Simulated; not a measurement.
# CeSi2Al2C, r2SCAN0: a self-consistent calculation at fixed positions

Program: an electronic-structure code (development build), plane waves with its own PAW datasets. The cell is a known structure type with other elements put in, then strained and with its atoms displaced. It was generated, and needn't be a real material.

## Input

Lengths are in Å, energies in eV and positions fractional. Keys for the starting density, mixing and convergence are left out.

```yaml
crystal:
  lattice:
    - [4.185455, 0.031106, 0.015414]
    - [0.031106, 4.127641, 0.019758]
    - [0.020303, 0.026024, 5.397039]
  atoms:
    - { symbol: Ce, position: [0.000301, 0.999201, 0.000774] }
    - { symbol: Si, position: [0.50834, 0.503573, 0.231571] }
    - { symbol: Si, position: [0.493855, 0.496507, 0.778611] }
    - { symbol: Al, position: [0.978952, 0.490825, 0.49362] }
    - { symbol: Al, position: [0.502165, 0.007069, 0.499662] }
    - { symbol: C, position: [0.001029, 0.000615, 0.505245] }
kpoints:
  mp_grid: { grid: [3, 3, 2], shift: [0, 0, 0] }
magnetization:
  spin_polarized: false
scf:
  occupations: { method: fermi_dirac }
hamiltonian:
  pseudopotentials: { kind: paw }
  xc: r2scan0
total_charge: 1
basis:
  ecutwfc: 500
```

## Result

The hybrid ran on the mesh above. Its free energy and density were then corrected to a 4×4×4 mesh, by adding the change that an r2SCAN run showed between the two meshes.

- Free energy: -9209.8978 eV per cell, -1534.9830 eV per atom (its zero depends on the PAW datasets)
- Valence electrons: 29
- k-points at the start of the run: 10
- Spin: not polarised

Electrons near each atom are the smooth valence density's integral over a sphere (radii in Å: Ce 1.40, Si 1.40, Al 1.40, C 1.06). The spheres may overlap, only waves up to 11 Å⁻¹ are summed, and the values aren't ionic charges.

| Atom | Electrons |
|---|---|
| Ce 1 | 9.06 |
| Si 2 | 3.49 |
| Si 3 | 3.43 |
| Al 4 | 2.53 |
| Al 5 | 2.49 |
| C 6 | 3.78 |

Long-wave Fourier components of the smooth valence density, as its integral over the cell times exp(-iG·r), in electrons:

| h k l | d, Å | Re | Im |
|---|---|---|---|
| 0 0 1 | 5.397 | 2.25 | -0.03 |
| 1 0 0 | 4.185 | 5.86 | 0.20 |
| 0 1 0 | 4.127 | 5.82 | -0.12 |
| 1 0 1 | 3.319 | 2.20 | -0.05 |
| 1 0 -1 | 3.296 | 1.89 | -0.18 |
| 0 1 1 | 3.293 | 2.09 | 0.24 |
| 0 1 -1 | 3.263 | 1.92 | 0.00 |
| 1 1 0 | 2.961 | 7.95 | -0.12 |
| 1 -1 0 | 2.917 | 7.70 | -0.13 |
| 0 0 2 | 2.698 | 4.66 | -0.04 |
| 1 1 1 | 2.609 | 1.75 | 0.13 |
| 1 1 -1 | 2.583 | 1.85 | 0.02 |
| 1 -1 -1 | 2.568 | 1.72 | -0.03 |
| 1 -1 1 | 2.564 | 1.64 | 0.06 |

This state isn't known to be the ground state.
